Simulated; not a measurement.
# K2PtCl4, RPBE: a self-consistent calculation at fixed positions

Program: an electronic-structure code (development build), plane waves with its own PAW datasets. The cell matches entry 1010083 of the Crystallography Open Database, at 1.006 times its volume per atom.

## Input

Lengths are in Å, energies in eV and positions fractional. Keys for the starting density, mixing and convergence are left out.

```yaml
crystal:
  lattice:
    - [7.004713, 0.0, 0.0]
    - [0.0, 7.004713, 0.0]
    - [0.0, 0.0, 4.138693]
  atoms:
    - { symbol: K, position: [0.0, 0.5, 0.5] }
    - { symbol: K, position: [0.5, 0.0, 0.5] }
    - { symbol: Pt, position: [0.0, 0.0, 0.0] }
    - { symbol: Cl, position: [0.235, 0.235, 0.0] }
    - { symbol: Cl, position: [0.765, 0.235, 0.0] }
    - { symbol: Cl, position: [0.765, 0.765, 0.0] }
    - { symbol: Cl, position: [0.235, 0.765, 0.0] }
kpoints:
  mp_grid: { grid: [3, 3, 4], shift: [0.0, 0.0, 0.0] }
magnetization:
  spin_polarized: false
scf:
  occupations: { method: cold, width: 0.1013 }
  lower_state_search: "off"
hamiltonian:
  pseudopotentials: { kind: paw }
  xc: rpbe
basis:
  ecutwfc: 420
```

## Result

- Free energy: -19963.3605 eV per cell, -2851.9086 eV per atom (its zero depends on the PAW datasets)
- Energy extrapolated to zero smearing: -19963.3605 eV per cell
- Valence electrons: 64
- k-points at the start of the run: 9
- Spin: not polarised

Electrons near each atom are the smooth valence density's integral over a sphere (radii in Å: K 1.40, Pt 1.40, Cl 1.28). The spheres may overlap, only waves up to 11 Å⁻¹ are summed, and the values aren't ionic charges.

| Atom | Electrons |
|---|---|
| K 1 | 7.82 |
| K 2 | 7.82 |
| Pt 3 | 17.06 |
| Cl 4 | 6.29 |
| Cl 5 | 6.29 |
| Cl 6 | 6.29 |
| Cl 7 | 6.29 |

Long-wave Fourier components of the smooth valence density, as its integral over the cell times exp(-iG·r), in electrons:

| h k l | d, Å | Re | Im |
|---|---|---|---|
| 0 1 0 | 7.005 | 18.6 | 0.00 |
| 1 0 0 | 7.005 | 18.6 | 0.00 |
| 1 1 0 | 4.953 | 1.04 | 0.00 |
| 1 -1 0 | 4.953 | 1.04 | 0.00 |
| 0 0 1 | 4.139 | 20.4 | 0.00 |
| 0 1 1 | 3.563 | 13.9 | 0.00 |
| 0 1 -1 | 3.563 | 13.9 | 0.00 |
| 1 0 1 | 3.563 | 13.9 | 0.00 |
| 1 0 -1 | 3.563 | 13.9 | 0.00 |
| 0 2 0 | 3.502 | 6.96 | 0.00 |
| 2 0 0 | 3.502 | 6.96 | 0.00 |
| 1 1 1 | 3.176 | 22.0 | 0.00 |
| 1 1 -1 | 3.176 | 22.0 | 0.00 |
| 1 -1 1 | 3.176 | 22.0 | 0.00 |

This state isn't known to be the ground state.
